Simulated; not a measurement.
# Pt4P8, PBE: a self-consistent calculation at fixed positions

Program: an electronic-structure code (development build), plane waves with its own PAW datasets. The cell is a slab in vacuum. It was generated, and needn't be a real material.

## Input

Lengths are in Å, energies in eV and positions fractional. Keys for the starting density, mixing and convergence are left out.

```yaml
crystal:
  lattice:
    - [5.629301, 0.0, 0.0]
    - [-0.000504, 5.555577, 0.0]
    - [0.0, 0.0, 17.230738]
  atoms:
    - { symbol: Pt, position: [0.02663, 0.955244, 0.232957] }
    - { symbol: Pt, position: [0.471889, 0.524949, 0.254606] }
    - { symbol: Pt, position: [0.001556, 0.47933, 0.083446] }
    - { symbol: Pt, position: [0.54413, 0.996565, 0.075101] }
    - { symbol: P, position: [0.402634, 0.367401, 0.033244] }
    - { symbol: P, position: [0.905564, 0.148953, 0.118145] }
    - { symbol: P, position: [0.574893, 0.883719, 0.278239] }
    - { symbol: P, position: [0.115994, 0.58207, 0.202282] }
    - { symbol: P, position: [0.643463, 0.567096, 0.117099] }
    - { symbol: P, position: [0.096848, 0.920162, 0.037306] }
    - { symbol: P, position: [0.354793, 0.113418, 0.200217] }
    - { symbol: P, position: [0.861839, 0.431235, 0.274331] }
kpoints:
  mp_grid: { grid: [3, 3, 1], shift: [0.5, 0.5, 0.0] }
magnetization:
  spin_polarized: false
scf:
  occupations: { method: fermi_dirac }
  lower_state_search: "off"
hamiltonian:
  pseudopotentials: { kind: paw }
  xc: pbe
basis:
  ecutwfc: 420
```

## Result

- Free energy: -56134.9297 eV per cell, -4677.9108 eV per atom (its zero depends on the PAW datasets)
- Energy extrapolated to zero smearing: -56134.8603 eV per cell
- Valence electrons: 112
- k-points at the start of the run: 5
- Spin: not polarised

Electrons near each atom are the smooth valence density's integral over a sphere (radii in Å: Pt 1.40, P 1.39). The spheres may overlap, only waves up to 11 Å⁻¹ are summed, and the values aren't ionic charges.

| Atom | Electrons |
|---|---|
| Pt 1 | 17.40 |
| Pt 2 | 17.51 |
| Pt 3 | 17.76 |
| Pt 4 | 17.13 |
| P 5 | 4.60 |
| P 6 | 5.82 |
| P 7 | 4.91 |
| P 8 | 5.71 |
| P 9 | 4.99 |
| P 10 | 4.46 |
| P 11 | 5.12 |
| P 12 | 4.76 |

Long-wave Fourier components of the smooth valence density, as the integral over the cell of the density times exp(-iG·r), in electrons:

| h k l | d, Å | Re | Im |
|---|---|---|---|
| 0 0 1 | 17.231 | 50.4 | -79.5 |
| 0 0 2 | 8.615 | -21.6 | -45.4 |
| 0 0 3 | 5.744 | -2.20 | -0.17 |
| 1 0 0 | 5.629 | 0.94 | -1.36 |
| 0 1 0 | 5.556 | -1.59 | 2.96 |
| 1 0 1 | 5.351 | 1.28 | -0.44 |
| 1 0 -1 | 5.351 | 4.67 | 1.72 |
| 0 1 1 | 5.287 | 7.26 | -0.77 |
| 0 1 -1 | 5.287 | -2.63 | -5.86 |
| 1 0 2 | 4.713 | 1.08 | -2.15 |
| 1 0 -2 | 4.713 | -1.84 | 10.7 |
| 0 1 2 | 4.669 | 0.49 | -10.5 |
| 0 1 -2 | 4.669 | 6.14 | -5.78 |
| 0 0 4 | 4.308 | 19.6 | -24.7 |

This state isn't known to be the ground state.
